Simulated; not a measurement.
# Zn7F16, r2SCAN: a self-consistent calculation at fixed positions

Program: an electronic-structure code (development build), plane waves with its own PAW datasets. The cell is a crystal's, with a point defect. It was generated, and needn't be a real material.

## Input

Lengths are in Å, energies in eV and positions fractional. Keys for the starting density, mixing and convergence are left out.

```yaml
crystal:
  lattice:
    - [4.73299993, 4.73299993, 0.0]
    - [-4.73299993, 4.73299993, 0.0]
    - [0.0, 0.0, 6.2475599]
  atoms:
    - { symbol: Zn, position: [0.0, 0.0, 0.5] }
    - { symbol: Zn, position: [0.5, 0.5, 0.0] }
    - { symbol: Zn, position: [0.5, 0.5, 0.5] }
    - { symbol: Zn, position: [0.5, 0.0, 0.25] }
    - { symbol: Zn, position: [0.5, 0.0, 0.75] }
    - { symbol: Zn, position: [0.0, 0.5, 0.25] }
    - { symbol: Zn, position: [0.0, 0.5, 0.75] }
    - { symbol: F, position: [0.324337312, 0.0, 0.0], spin: 0.3333 }
    - { symbol: F, position: [0.304, 0.0, 0.5] }
    - { symbol: F, position: [0.804, 0.5, 0.0] }
    - { symbol: F, position: [0.804, 0.5, 0.5] }
    - { symbol: F, position: [0.675662688, 0.0, 0.0], spin: 0.3333 }
    - { symbol: F, position: [0.696, 0.0, 0.5] }
    - { symbol: F, position: [0.196, 0.5, 0.0] }
    - { symbol: F, position: [0.196, 0.5, 0.5] }
    - { symbol: F, position: [0.5, 0.696, 0.25] }
    - { symbol: F, position: [0.5, 0.696, 0.75] }
    - { symbol: F, position: [0.0, 0.209080407, 0.266684193], spin: 0.3333 }
    - { symbol: F, position: [0.0, 0.209080407, 0.733315807], spin: 0.3333 }
    - { symbol: F, position: [0.5, 0.304, 0.25] }
    - { symbol: F, position: [0.5, 0.304, 0.75] }
    - { symbol: F, position: [0.0, 0.790919593, 0.266684193], spin: 0.3333 }
    - { symbol: F, position: [0.0, 0.790919593, 0.733315807], spin: 0.3333 }
kpoints:
  mp_grid: { grid: [3, 3, 3], shift: [0.5, 0.5, 0.0] }
magnetization:
  spin_polarized: true
scf:
  occupations: { method: gaussian, width: 0.0127 }
hamiltonian:
  pseudopotentials: { kind: paw }
  xc: r2scan
basis:
  ecutwfc: 500
```

## Result

- Free energy: -36242.5865 eV per cell, -1575.7646 eV per atom (its zero depends on the PAW datasets)
- Energy extrapolated to zero smearing: -36242.5855 eV per cell
- Valence electrons: 196
- k-points at the start of the run: 8
- Spin: collinear
- Total spin moment of the cell: about 2.0 μB

Electrons near each atom are the smooth valence density's integral over a sphere (radii in Å: Zn 1.40, F 0.96). The spheres may overlap, only waves up to 11 Å⁻¹ are summed, and the values aren't ionic charges. The spin moments are the program's own, from other spheres that don't overlap.

| Atom | Electrons | Spin moment, μB |
|---|---|---|
| Zn 1 | 11.49 | 0.14 |
| Zn 2 | 11.50 | 0.02 |
| Zn 3 | 11.52 | 0.03 |
| Zn 4 | 11.67 | 0.08 |
| Zn 5 | 11.67 | 0.08 |
| Zn 6 | 11.66 | 0.13 |
| Zn 7 | 11.66 | 0.13 |
| F 8 | 6.67 | 0.24 |
| F 9 | 6.75 | 0.05 |
| F 10 | 6.75 | 0.04 |
| F 11 | 6.76 | 0.05 |
| F 12 | 6.67 | 0.24 |
| F 13 | 6.75 | 0.05 |
| F 14 | 6.75 | 0.04 |
| F 15 | 6.76 | 0.05 |
| F 16 | 6.77 | 0.01 |
| F 17 | 6.77 | 0.01 |
| F 18 | 6.69 | 0.16 |
| F 19 | 6.69 | 0.16 |
| F 20 | 6.77 | 0.01 |
| F 21 | 6.77 | 0.01 |
| F 22 | 6.69 | 0.16 |
| F 23 | 6.69 | 0.16 |

Long-wave Fourier components of the smooth valence density, as its integral over the cell times exp(-iG·r), in electrons:

| h k l | d, Å | Re | Im |
|---|---|---|---|
| 0 1 0 | 6.694 | -12.9 | 0.00 |
| 1 0 0 | 6.694 | -12.3 | 0.00 |
| 0 0 1 | 6.248 | -13.3 | 0.00 |
| 1 1 0 | 4.733 | -13.3 | 0.00 |
| 1 -1 0 | 4.733 | -13.3 | 0.00 |
| 0 1 1 | 4.567 | -10.4 | 0.00 |
| 0 1 -1 | 4.567 | -10.4 | 0.00 |
| 1 0 1 | 4.567 | -13.9 | 0.00 |
| 1 0 -1 | 4.567 | -13.9 | 0.00 |
| 1 1 1 | 3.773 | -11.1 | 0.00 |
| 1 1 -1 | 3.773 | -11.1 | 0.00 |
| 1 -1 1 | 3.773 | -11.1 | 0.00 |
| 1 -1 -1 | 3.773 | -11.1 | 0.00 |
| 0 2 0 | 3.347 | 69.0 | 0.00 |

This state isn't known to be the ground state.
